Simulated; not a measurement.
# Ge2Fe4O7, a composed functional: a self-consistent calculation at fixed positions

Program: an electronic-structure code (development build), plane waves with its own PAW datasets. The cell is a crystal's, with a point defect. It was generated, and needn't be a real material.

## Input

Lengths are in Å, energies in eV and positions fractional. Keys for the starting density, mixing and convergence are left out.

```yaml
crystal:
  lattice:
    - [-0.004216, 4.112866, 4.122693]
    - [4.114867, 0.004444, 4.114034]
    - [4.119086, 4.108425, 0.000225]
  atoms:
    - { symbol: Ge, position: [0.148259, 0.108568, 0.094679] }
    - { symbol: Ge, position: [0.888678, 0.886609, 0.868022] }
    - { symbol: Fe, position: [0.517566, 0.464968, 0.482105] }
    - { symbol: Fe, position: [0.031423, 0.541308, 0.505618] }
    - { symbol: Fe, position: [0.564649, 0.481749, 0.998924] }
    - { symbol: Fe, position: [0.474408, 0.991503, 0.469272] }
    - { symbol: O, position: [0.243309, 0.272746, 0.205035] }
    - { symbol: O, position: [0.259319, 0.747536, 0.793315] }
    - { symbol: O, position: [0.777708, 0.236494, 0.752447] }
    - { symbol: O, position: [0.796116, 0.294363, 0.1848] }
    - { symbol: O, position: [0.773917, 0.75372, 0.730419] }
    - { symbol: O, position: [0.261989, 0.768773, 0.231358] }
    - { symbol: O, position: [0.761604, 0.738053, 0.242731] }
kpoints:
  mp_grid: { grid: [4, 4, 4], shift: [0.0, 0.0, 0.5] }
magnetization:
  spin_polarized: false
scf:
  occupations: { method: fermi_dirac }
  lower_state_search: "off"
hamiltonian:
  pseudopotentials: { kind: paw }
  xc: { exchange: { rpw86: 0.2, b88: 0.8 }, correlation: pbe }
basis:
  ecutwfc: 420
```

## Result

- Free energy: -30559.9292 eV per cell, -2350.7638 eV per atom (its zero depends on the PAW datasets)
- Energy extrapolated to zero smearing: -30559.6474 eV per cell
- Valence electrons: 134
- k-points at the start of the run: 32
- Spin: not polarised

Electrons near each atom are the smooth valence density's integral over a sphere (radii in Å: Ge 1.40, Fe 1.40, O 0.95). The spheres may overlap, only waves up to 11 Å⁻¹ are summed, and the values aren't ionic charges.

| Atom | Electrons |
|---|---|
| Ge 1 | 15.00 |
| Ge 2 | 14.96 |
| Fe 3 | 15.60 |
| Fe 4 | 16.07 |
| Fe 5 | 16.49 |
| Fe 6 | 15.71 |
| O 7 | 5.69 |
| O 8 | 5.72 |
| O 9 | 5.81 |
| O 10 | 5.90 |
| O 11 | 5.77 |
| O 12 | 5.91 |
| O 13 | 5.73 |

Long-wave Fourier components of the smooth valence density, as its integral over the cell times exp(-iG·r), in electrons:

| h k l | d, Å | Re | Im |
|---|---|---|---|
| 1 0 0 | 4.758 | -7.42 | 4.96 |
| 1 1 1 | 4.752 | 9.83 | -3.18 |
| 0 0 1 | 4.752 | -4.31 | -6.38 |
| 0 1 0 | 4.745 | -10.4 | 5.32 |
| 0 1 1 | 4.119 | -2.04 | -3.44 |
| 1 1 0 | 4.118 | 6.41 | -2.49 |
| 1 0 1 | 4.108 | -3.33 | 10.7 |
| 1 0 -1 | 2.915 | 24.0 | -2.19 |
| 2 1 1 | 2.912 | -13.3 | -4.30 |
| 1 2 1 | 2.909 | -12.5 | 20.4 |
| 1 1 2 | 2.909 | -19.6 | 1.89 |
| 1 -1 0 | 2.909 | 12.0 | -12.7 |
| 0 1 -1 | 2.905 | 21.2 | -6.41 |
| 2 1 0 | 2.486 | -26.8 | 14.0 |

This state isn't known to be the ground state.
